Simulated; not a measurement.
# Ge2Cd2C4, r2SCAN: a self-consistent calculation at fixed positions

Program: an electronic-structure code (development build), plane waves with its own PAW datasets. The cell is a known structure type with other elements put in, then strained and with its atoms displaced. It was generated, and needn't be a real material.

## Input

Lengths are in Å, energies in eV and positions fractional. Keys for the starting density, mixing and convergence are left out.

```yaml
crystal:
  lattice:
    - [0.07842, 5.141827, 0.119795]
    - [5.212411, 0.07842, 0.053966]
    - [2.59224, 2.492084, -4.941801]
  atoms:
    - { symbol: Ge, position: [0.485008, 0.514278, 0.023725] }
    - { symbol: Ge, position: [0.25824, 0.728283, 0.4585] }
    - { symbol: Cd, position: [0.060958, 0.02216, 0.982911] }
    - { symbol: Cd, position: [0.722088, 0.264615, 0.511551] }
    - { symbol: C, position: [0.377311, 0.345637, 0.77675] }
    - { symbol: C, position: [0.553751, 0.092975, 0.279623] }
    - { symbol: C, position: [0.801672, 0.857301, 0.758286] }
    - { symbol: C, position: [0.12647, 0.585742, 0.28854] }
kpoints:
  mp_grid: { grid: [4, 4, 4], shift: [0.5, 0.5, 0.0] }
magnetization:
  spin_polarized: false
scf:
  occupations: { method: methfessel_paxton, width: 0.0263 }
  lower_state_search: "off"
hamiltonian:
  pseudopotentials: { kind: paw }
  xc: r2scan
basis:
  ecutwfc: 500
```

## Result

- Free energy: -26135.0698 eV per cell, -3266.8837 eV per atom (its zero depends on the PAW datasets)
- Energy extrapolated to zero smearing: -26135.0696 eV per cell
- Valence electrons: 84
- k-points at the start of the run: 32
- Spin: not polarised

Electrons near each atom are the smooth valence density's integral over a sphere (radii in Å: Ge 1.40, Cd 1.40, C 1.06). The spheres may overlap, only waves up to 11 Å⁻¹ are summed, and the values aren't ionic charges.

| Atom | Electrons |
|---|---|
| Ge 1 | 13.10 |
| Ge 2 | 13.21 |
| Cd 3 | 18.91 |
| Cd 4 | 19.04 |
| C 5 | 3.65 |
| C 6 | 3.41 |
| C 7 | 3.38 |
| C 8 | 3.76 |

Long-wave Fourier components of the smooth valence density, as its integral over the cell times exp(-iG·r), in electrons:

| h k l | d, Å | Re | Im |
|---|---|---|---|
| 0 0 1 | 5.024 | -0.51 | -1.66 |
| 0 1 0 | 4.663 | 1.86 | -6.61 |
| 1 0 0 | 4.661 | -1.66 | -2.99 |
| 0 1 1 | 4.588 | 12.4 | 7.73 |
| 1 0 1 | 4.490 | 1.33 | -9.34 |
| 1 1 1 | 3.713 | -0.63 | -11.5 |
| 1 -1 0 | 3.605 | 0.01 | -3.20 |
| 1 1 0 | 3.056 | 40.9 | 3.86 |
| 1 -1 -1 | 2.955 | 44.3 | -10.0 |
| 1 1 2 | 2.920 | 43.1 | -10.9 |
| 1 -1 1 | 2.903 | 45.8 | 10.3 |
| 1 0 -1 | 2.867 | 9.66 | -11.6 |
| 0 1 -1 | 2.843 | 2.27 | -0.52 |
| 0 1 2 | 2.792 | -4.23 | -1.07 |

This state isn't known to be the ground state.
